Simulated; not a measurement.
# B2Ru3Na, a composed functional: a self-consistent calculation at fixed positions

Program: an electronic-structure code (development build), plane waves with its own PAW datasets. The cell is a known structure type with other elements put in, at an estimated volume. It was generated, and needn't be a real material.

## Input

Lengths are in Å, energies in eV and positions fractional. Keys for the starting density, mixing and convergence are left out.

```yaml
crystal:
  lattice:
    - [2.696082, 4.669749, 0.0]
    - [-2.696082, 4.669749, 0.0]
    - [0.0, 0.0, 2.975701]
  atoms:
    - { symbol: B, position: [0.3333, 0.3334, 0.0] }
    - { symbol: B, position: [0.6666, 0.6667, 0.0] }
    - { symbol: Ru, position: [0.5, 0.5, 0.5] }
    - { symbol: Ru, position: [0.5, 0.0, 0.5] }
    - { symbol: Ru, position: [0.0, 0.5, 0.5] }
    - { symbol: Na, position: [0.0, 0.0, 0.0] }
kpoints:
  mp_grid: { grid: [4, 4, 6], shift: [0.0, 0.0, 0.5] }
magnetization:
  spin_polarized: false
scf:
  occupations: { method: fermi_dirac }
  lower_state_search: "off"
hamiltonian:
  pseudopotentials: { kind: paw }
  xc: { exchange: r2scan, correlation: pbe }
basis:
  ecutwfc: 500
```

## Result

- Free energy: -19471.3206 eV per cell, -3245.2201 eV per atom (its zero depends on the PAW datasets)
- Energy extrapolated to zero smearing: -19471.2041 eV per cell
- Valence electrons: 63
- k-points at the start of the run: 21
- Spin: not polarised

Electrons near each atom are the smooth valence density's integral over a sphere (radii in Å: B 1.15, Ru 1.40, Na 1.40). The spheres may overlap, only waves up to 11 Å⁻¹ are summed, and the values aren't ionic charges.

| Atom | Electrons |
|---|---|
| B 1 | 3.31 |
| B 2 | 3.31 |
| Ru 3 | 15.54 |
| Ru 4 | 15.54 |
| Ru 5 | 15.54 |
| Na 6 | 8.46 |

Long-wave Fourier components of the smooth valence density, as its integral over the cell times exp(-iG·r), in electrons:

| h k l | d, Å | Re | Im |
|---|---|---|---|
| 0 1 0 | 4.670 | -7.22 | 0.00 |
| 1 0 0 | 4.670 | -7.22 | 0.00 |
| 1 1 0 | 4.670 | -7.22 | 0.00 |
| 0 0 1 | 2.976 | -19.3 | 0.00 |
| 1 -1 0 | 2.696 | -0.15 | 0.00 |
| 1 2 0 | 2.696 | -0.15 | 0.00 |
| 2 1 0 | 2.696 | -0.15 | 0.00 |
| 0 1 1 | 2.510 | 13.1 | 0.00 |
| 0 1 -1 | 2.510 | 13.1 | 0.00 |
| 1 0 1 | 2.510 | 13.1 | 0.00 |
| 1 0 -1 | 2.510 | 13.1 | 0.00 |
| 1 1 1 | 2.510 | 13.1 | 0.00 |
| 1 1 -1 | 2.510 | 13.1 | 0.00 |
| 0 2 0 | 2.335 | 26.9 | 0.00 |

This state isn't known to be the ground state.
